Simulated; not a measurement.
# Dy2Au2Ge2, a composed functional: a self-consistent calculation at fixed positions

Program: an electronic-structure code (development build), plane waves with its own PAW datasets. The cell is a known structure type with other elements put in, at an estimated volume. It was generated, and needn't be a real material.

## Input

Lengths are in Å, energies in eV and positions fractional. Keys for the starting density, mixing and convergence are left out.

```yaml
crystal:
  lattice:
    - [-2.223834, 3.562678, 3.80918]
    - [4.447669, 0.0, 0.0]
    - [2.223834, 3.562678, -3.80918]
  atoms:
    - { symbol: Dy, position: [0.2064, 0.7064, 0.7936] }
    - { symbol: Dy, position: [0.62735, 0.62735, 0.37265] }
    - { symbol: Au, position: [0.21675, 0.00243, 0.21189] }
    - { symbol: Au, position: [0.78811, 0.00243, 0.78325] }
    - { symbol: Ge, position: [0.64588, 0.33353, 0.97882] }
    - { symbol: Ge, position: [0.02118, 0.33353, 0.35412] }
kpoints:
  mp_grid: { grid: [4, 5, 4], shift: [0.5, 0.0, 0.5] }
magnetization:
  spin_polarized: false
scf:
  occupations: { method: fermi_dirac }
  lower_state_search: "off"
hamiltonian:
  pseudopotentials: { kind: paw }
  xc: { exchange: { slater: 0.4, pbe: 0.6 }, correlation: pbe }
basis:
  ecutwfc: 420
```

## Result

- Free energy: -55471.1638 eV per cell, -9245.1940 eV per atom (its zero depends on the PAW datasets)
- Energy extrapolated to zero smearing: -55470.3860 eV per cell
- Valence electrons: 106
- k-points at the start of the run: 26
- Spin: not polarised

Electrons near each atom are the smooth valence density's integral over a sphere (radii in Å: Dy 1.40, Au 1.40, Ge 1.40). The spheres may overlap, only waves up to 11 Å⁻¹ are summed, and the values aren't ionic charges.

| Atom | Electrons |
|---|---|
| Dy 1 | 17.94 |
| Dy 2 | 17.98 |
| Au 3 | 18.02 |
| Au 4 | 18.02 |
| Ge 5 | 13.12 |
| Ge 6 | 13.12 |

Long-wave Fourier components of the smooth valence density, as its integral over the cell times exp(-iG·r), in electrons:

| h k l | d, Å | Re | Im |
|---|---|---|---|
| 0 0 1 | 5.204 | 4.64 | -3.84 |
| 1 0 0 | 5.204 | 4.64 | 3.84 |
| 1 -1 -1 | 3.841 | 2.81 | 5.37 |
| 0 1 0 | 3.841 | 2.81 | 5.37 |
| 1 0 -1 | 3.809 | 4.03 | -4.27 |
| 0 1 1 | 3.773 | -2.16 | 0.00 |
| 1 -1 0 | 3.773 | -2.16 | 0.00 |
| 1 0 1 | 3.563 | -10.8 | 0.00 |
| 1 -1 -2 | 2.681 | 17.6 | -11.7 |
| 0 1 -1 | 2.681 | 17.6 | -11.7 |
| 1 1 0 | 2.681 | 17.6 | -11.7 |
| 2 -1 -1 | 2.681 | 17.6 | -11.7 |
| 0 1 2 | 2.612 | -23.0 | -30.3 |
| 1 1 1 | 2.612 | -23.0 | 30.3 |

This state isn't known to be the ground state.
